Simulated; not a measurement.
# F8Co2Sr2, r2SCAN: a self-consistent calculation at fixed positions

Program: an electronic-structure code (development build), plane waves with its own PAW datasets. The cell is a known structure type with other elements put in, then strained and with its atoms displaced. It was generated, and needn't be a real material.

## Input

Lengths are in Å, energies in eV and positions fractional. Keys for the starting density, mixing and convergence are left out.

```yaml
crystal:
  lattice:
    - [-5.832444, -0.057961, 0.045544]
    - [-0.032767, -0.028317, 4.213218]
    - [0.056059, 6.7888, 2.057417]
  atoms:
    - { symbol: F, position: [0.664008, 0.486411, 0.944492] }
    - { symbol: F, position: [0.19345, 0.467505, 0.026928] }
    - { symbol: Co, position: [0.999168, 0.566512, 0.814193] }
    - { symbol: Co, position: [0.514059, 0.355432, 0.184466] }
    - { symbol: F, position: [0.953823, 0.047834, 0.858283] }
    - { symbol: F, position: [0.49352, 0.904432, 0.142533] }
    - { symbol: F, position: [0.291476, 0.675053, 0.689032] }
    - { symbol: F, position: [0.766363, 0.352117, 0.32881] }
    - { symbol: F, position: [0.817607, 0.634196, 0.628125] }
    - { symbol: F, position: [0.325348, 0.289244, 0.401842] }
    - { symbol: Sr, position: [0.520489, 0.192197, 0.715783] }
    - { symbol: Sr, position: [0.038152, 0.817693, 0.292575] }
kpoints:
  mp_grid: { grid: [3, 5, 3], shift: [0.5, 0.0, 0.0] }
magnetization:
  spin_polarized: false
scf:
  occupations: { method: fermi_dirac }
  lower_state_search: "off"
hamiltonian:
  pseudopotentials: { kind: paw }
  xc: r2scan
basis:
  ecutwfc: 500
```

## Result

- Free energy: -23861.6140 eV per cell, -1988.4678 eV per atom (its zero depends on the PAW datasets)
- Energy extrapolated to zero smearing: -23861.5177 eV per cell
- Valence electrons: 110
- k-points at the start of the run: 23
- Spin: not polarised

Electrons near each atom are the smooth valence density's integral over a sphere (radii in Å: F 0.96, Co 1.39, Sr 1.40). The spheres may overlap, only waves up to 11 Å⁻¹ are summed, and the values aren't ionic charges.

| Atom | Electrons |
|---|---|
| F 1 | 6.77 |
| F 2 | 6.78 |
| Co 3 | 17.88 |
| Co 4 | 17.38 |
| F 5 | 6.71 |
| F 6 | 6.71 |
| F 7 | 6.76 |
| F 8 | 6.79 |
| F 9 | 6.90 |
| F 10 | 6.77 |
| Sr 11 | 8.00 |
| Sr 12 | 7.88 |

Long-wave Fourier components of the smooth valence density, as its integral over the cell times exp(-iG·r), in electrons:

| h k l | d, Å | Re | Im |
|---|---|---|---|
| 0 0 1 | 6.801 | 14.2 | 2.67 |
| 1 0 0 | 5.831 | -2.89 | 2.04 |
| 1 0 -1 | 4.472 | 1.34 | -22.8 |
| 1 0 1 | 4.383 | -2.39 | 24.6 |
| 0 1 0 | 4.040 | -30.1 | -6.47 |
| 0 1 1 | 4.008 | -24.1 | -7.21 |
| 0 0 2 | 3.401 | -25.7 | 2.64 |
| 1 1 0 | 3.353 | 0.46 | 20.1 |
| 1 1 1 | 3.317 | 3.97 | -12.0 |
| 1 -1 -1 | 3.290 | 3.69 | 18.5 |
| 1 -1 0 | 3.289 | -6.07 | -24.6 |
| 0 1 -1 | 3.107 | 9.64 | 4.50 |
| 0 1 2 | 3.065 | 7.95 | -3.27 |
| 1 0 -2 | 2.964 | 3.32 | -30.0 |

This state isn't known to be the ground state.
